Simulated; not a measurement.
# S4ClCu3, r2SCAN: a self-consistent calculation at fixed positions

Program: an electronic-structure code (development build), plane waves with its own PAW datasets. The cell is a known structure type with other elements put in, then strained and with its atoms displaced. It was generated, and needn't be a real material.

## Input

Lengths are in Å, energies in eV and positions fractional. Keys for the starting density, mixing and convergence are left out.

```yaml
crystal:
  lattice:
    - [3.677317, 2.051764, 3.247329]
    - [-3.736726, 2.034086, 3.32122]
    - [-0.045014, -4.233586, 3.374809]
  atoms:
    - { symbol: S, position: [0.254034, 0.246934, 0.252317] }
    - { symbol: Cl, position: [0.604367, 0.62433, 0.557055] }
    - { symbol: Cu, position: [0.796713, 0.23188, 0.763306] }
    - { symbol: Cu, position: [0.776801, 0.758344, 0.226438] }
    - { symbol: Cu, position: [0.228083, 0.762661, 0.748276] }
    - { symbol: S, position: [0.980196, 0.451213, 0.014245] }
    - { symbol: S, position: [0.992681, 0.921899, 0.47115] }
    - { symbol: S, position: [0.468254, 0.967089, 0.029339] }
kpoints:
  mp_grid: { grid: [4, 4, 4], shift: [0.0, 0.0, 0.5] }
magnetization:
  spin_polarized: true
scf:
  occupations: { method: fermi_dirac }
hamiltonian:
  pseudopotentials: { kind: paw }
  xc: r2scan
basis:
  ecutwfc: 500
```

## Result

- Free energy: -24600.6177 eV per cell, -3075.0772 eV per atom (its zero depends on the PAW datasets)
- Energy extrapolated to zero smearing: -24600.6027 eV per cell
- Valence electrons: 88
- k-points at the start of the run: 32
- Spin: collinear, with every site's spin moment under 0.01 μB

Electrons near each atom are the smooth valence density's integral over a sphere (radii in Å: S 1.32, Cl 1.28, Cu 1.40). The spheres may overlap, only waves up to 11 Å⁻¹ are summed, and the values aren't ionic charges.

| Atom | Electrons |
|---|---|
| S 1 | 5.20 |
| Cl 2 | 6.45 |
| Cu 3 | 18.40 |
| Cu 4 | 19.28 |
| Cu 5 | 18.68 |
| S 6 | 5.43 |
| S 7 | 5.51 |
| S 8 | 5.36 |

Long-wave Fourier components of the smooth valence density, as its integral over the cell times exp(-iG·r), in electrons:

| h k l | d, Å | Re | Im |
|---|---|---|---|
| 0 0 1 | 5.377 | 3.04 | 12.8 |
| 0 1 0 | 5.370 | 4.54 | 18.5 |
| 1 0 0 | 5.300 | 10.3 | 15.2 |
| 0 1 1 | 3.987 | 11.8 | -4.17 |
| 1 0 1 | 3.913 | 12.4 | 3.49 |
| 1 1 0 | 3.841 | 9.95 | -3.94 |
| 1 -1 0 | 3.706 | -10.3 | 0.61 |
| 1 0 -1 | 3.650 | -10.9 | -1.80 |
| 0 1 -1 | 3.636 | -11.2 | -4.16 |
| 1 1 1 | 3.313 | -3.02 | 47.9 |
| 1 -1 -1 | 3.073 | -5.21 | 44.8 |
| 1 -1 1 | 3.031 | -14.4 | -41.6 |
| 1 1 -1 | 2.967 | -14.2 | -45.2 |
| 0 0 2 | 2.688 | -34.6 | -4.22 |

This state isn't known to be the ground state.
